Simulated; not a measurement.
# Ru, PBE: a self-consistent calculation at fixed positions

Program: an electronic-structure code (development build), plane waves with its own PAW datasets. The system is an isolated atom, molecule or cluster in a periodic box.

## Input

Lengths are in Å, energies in eV and positions fractional. Keys for the starting density, mixing and convergence are left out.

```yaml
crystal:
  lattice:
    - [7.316552, 0.0, 0.0]
    - [0.0, 6.487496, 0.0]
    - [0.0, 0.0, 7.055481]
  atoms:
    - { symbol: Ru, position: [0.360162, 0.118155, 0.601216] }
kpoints:
  mp_grid: { grid: [1, 1, 1], shift: [0.0, 0.0, 0.0] }
magnetization:
  spin_polarized: false
scf:
  occupations: { method: fermi_dirac }
  lower_state_search: "off"
hamiltonian:
  pseudopotentials: { kind: paw }
  xc: pbe
basis:
  ecutwfc: 420
```

## Result

- Free energy: -5870.5715 eV per cell, -5870.5715 eV per atom (its zero depends on the PAW datasets)
- Energy extrapolated to zero smearing: -5870.2310 eV per cell
- Valence electrons: 16
- k-points at the start of the run: 1
- Spin: not polarised

Electrons near each atom are the smooth valence density's integral over a sphere (radii in Å: Ru 1.40). The spheres may overlap, only waves up to 11 Å⁻¹ are summed, and the values aren't ionic charges.

| Atom | Electrons |
|---|---|
| Ru 1 | 14.55 |

Long-wave Fourier components of the smooth valence density, as its integral over the cell times exp(-iG·r), in electrons:

| h k l | d, Å | Re | Im |
|---|---|---|---|
| 1 0 0 | 7.317 | -9.26 | -11.2 |
| 0 0 1 | 7.056 | -11.6 | 8.55 |
| 0 1 0 | 6.487 | 10.4 | -9.54 |
| 1 0 1 | 5.079 | 12.8 | 3.17 |
| 1 0 -1 | 5.079 | 0.74 | 13.2 |
| 1 1 0 | 4.854 | -12.8 | -1.76 |
| 1 -1 0 | 4.854 | 0.65 | -12.9 |
| 0 1 1 | 4.776 | -2.46 | 12.6 |
| 0 1 -1 | 4.776 | -12.8 | 1.36 |
| 1 1 1 | 3.999 | 10.4 | -5.68 |
| 1 1 -1 | 3.999 | 8.49 | 8.27 |
| 1 -1 1 | 3.999 | 6.55 | 9.88 |
| 1 -1 -1 | 3.999 | -7.51 | 9.17 |
| 2 0 0 | 3.658 | -2.09 | 11.1 |

This state isn't known to be the ground state.
